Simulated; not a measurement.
# Ag3Si2Al2, PBE: a self-consistent calculation at fixed positions

Program: an electronic-structure code (development build), plane waves with its own PAW datasets. The cell is a known structure type with other elements put in, at an estimated volume. It was generated, and needn't be a real material.

## Input

Lengths are in Å, energies in eV and positions fractional. Keys for the starting density, mixing and convergence are left out.

```yaml
crystal:
  lattice:
    - [0.0, 0.0, 4.41712]
    - [3.654708, 0.0, 0.0]
    - [1.827354, 8.506499, -2.20856]
  atoms:
    - { symbol: Ag, position: [0.0, 0.5, 0.0] }
    - { symbol: Si, position: [0.3665, 0.6335, 0.733] }
    - { symbol: Si, position: [0.6335, 0.3665, 0.267] }
    - { symbol: Al, position: [0.4357, 0.0643, 0.8714] }
    - { symbol: Al, position: [0.5643, 0.9357, 0.1286] }
    - { symbol: Ag, position: [0.185, 0.815, 0.37] }
    - { symbol: Ag, position: [0.815, 0.185, 0.63] }
kpoints:
  mp_grid: { grid: [4, 5, 2], shift: [0.5, 0.0, 0.5] }
magnetization:
  spin_polarized: false
scf:
  occupations: { method: fermi_dirac }
  lower_state_search: "off"
hamiltonian:
  pseudopotentials: { kind: paw }
  xc: pbe
basis:
  ecutwfc: 420
```

## Result

- Free energy: -25113.2598 eV per cell, -3587.6085 eV per atom (its zero depends on the PAW datasets)
- Energy extrapolated to zero smearing: -25113.2232 eV per cell
- Valence electrons: 71
- k-points at the start of the run: 20
- Spin: not polarised

Electrons near each atom are the smooth valence density's integral over a sphere (radii in Å: Ag 1.40, Si 1.40, Al 1.40). The spheres may overlap, only waves up to 11 Å⁻¹ are summed, and the values aren't ionic charges.

| Atom | Electrons |
|---|---|
| Ag 1 | 17.93 |
| Si 2 | 3.42 |
| Si 3 | 3.42 |
| Al 4 | 2.70 |
| Al 5 | 2.70 |
| Ag 6 | 17.86 |
| Ag 7 | 17.86 |

Long-wave Fourier components of the smooth valence density, as its integral over the cell times exp(-iG·r), in electrons:

| h k l | d, Å | Re | Im |
|---|---|---|---|
| 0 0 1 | 8.507 | -3.95 | 0.00 |
| 1 0 0 | 4.275 | 22.0 | 0.00 |
| 1 0 -1 | 4.275 | 22.1 | 0.00 |
| 0 0 2 | 4.253 | 9.08 | 0.00 |
| 0 1 0 | 3.573 | -3.36 | 0.00 |
| 0 1 1 | 3.573 | -3.37 | 0.00 |
| 1 0 1 | 3.485 | -10.4 | 0.00 |
| 1 0 -2 | 3.485 | -10.4 | 0.00 |
| 0 1 2 | 3.072 | -34.8 | 0.00 |
| 0 1 -1 | 3.072 | -34.8 | 0.00 |
| 0 0 3 | 2.836 | 30.5 | 0.00 |
| 1 1 0 | 2.816 | 12.9 | 0.00 |
| 1 -1 -1 | 2.816 | 12.9 | 0.00 |
| 1 0 2 | 2.696 | 33.4 | 0.00 |

This state isn't known to be the ground state.
